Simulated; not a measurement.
# Nb6Rh2, PBEsol with spin-orbit coupling: a self-consistent calculation at fixed positions

Program: an electronic-structure code (development build), plane waves with its own PAW datasets. The cell is strained, with displaced atoms. It was generated, and needn't be a real material.

## Input

Lengths are in Å, energies in eV and positions fractional. Keys for the starting density, mixing and convergence are left out.

```yaml
crystal:
  lattice:
    - [5.095085, -0.007497, -0.007582]
    - [-0.007497, 5.092511, -0.002395]
    - [-0.007582, -0.002395, 5.104313]
  atoms:
    - { symbol: Nb, position: [0.265005, 0.994651, 0.491744] }
    - { symbol: Nb, position: [0.49771, 0.723188, 0.980122] }
    - { symbol: Nb, position: [0.758035, 0.972302, 0.506601] }
    - { symbol: Nb, position: [0.502041, 0.233983, 0.013216] }
    - { symbol: Nb, position: [0.964037, 0.512094, 0.733875] }
    - { symbol: Nb, position: [0.967645, 0.519156, 0.251692] }
    - { symbol: Rh, position: [0.963382, 0.001253, 0.027756] }
    - { symbol: Rh, position: [0.527466, 0.487414, 0.495343] }
kpoints:
  mp_grid: { grid: [4, 4, 4], shift: [0.0, 0.0, 0.5] }
magnetization:
  noncollinear: true
  spin_orbit: true
scf:
  occupations: { method: fermi_dirac }
hamiltonian:
  pseudopotentials: { kind: paw_fr }
  xc: pbesol
basis:
  ecutwfc: 420
```

## Result

- Free energy: -39660.7910 eV per cell, -4957.5989 eV per atom (its zero depends on the PAW datasets)
- Energy extrapolated to zero smearing: -39660.6792 eV per cell
- Valence electrons: 112
- k-points at the start of the run: 32
- Spin: spinor wavefunctions, with every site's spin moment under 0.01 μB

Electrons near each atom are the smooth valence density's integral over a sphere (radii in Å: Nb 1.40, Rh 1.40). The spheres may overlap, only waves up to 11 Å⁻¹ are summed, and the values aren't ionic charges.

| Atom | Electrons |
|---|---|
| Nb 1 | 11.53 |
| Nb 2 | 11.63 |
| Nb 3 | 11.70 |
| Nb 4 | 11.60 |
| Nb 5 | 11.68 |
| Nb 6 | 11.69 |
| Rh 7 | 16.48 |
| Rh 8 | 16.59 |

Long-wave Fourier components of the smooth valence density, as its integral over the cell times exp(-iG·r), in electrons:

| h k l | d, Å | Re | Im |
|---|---|---|---|
| 0 0 1 | 5.104 | -1.44 | -2.65 |
| 1 0 0 | 5.095 | -1.07 | 10.1 |
| 0 1 0 | 5.093 | -0.69 | 2.79 |
| 1 0 -1 | 3.611 | 7.34 | 2.50 |
| 1 -1 0 | 3.607 | 9.30 | -5.42 |
| 0 1 -1 | 3.607 | 9.83 | 1.10 |
| 0 1 1 | 3.603 | 7.02 | -3.11 |
| 1 0 1 | 3.601 | 6.62 | -1.64 |
| 1 1 0 | 3.596 | 7.15 | -0.32 |
| 1 -1 -1 | 2.948 | 2.01 | 7.11 |
| 1 1 -1 | 2.944 | 0.68 | 5.33 |
| 1 -1 1 | 2.944 | -1.53 | 3.55 |
| 1 1 1 | 2.936 | 3.79 | 1.69 |
| 0 0 2 | 2.552 | 28.8 | -3.02 |

This state isn't known to be the ground state.
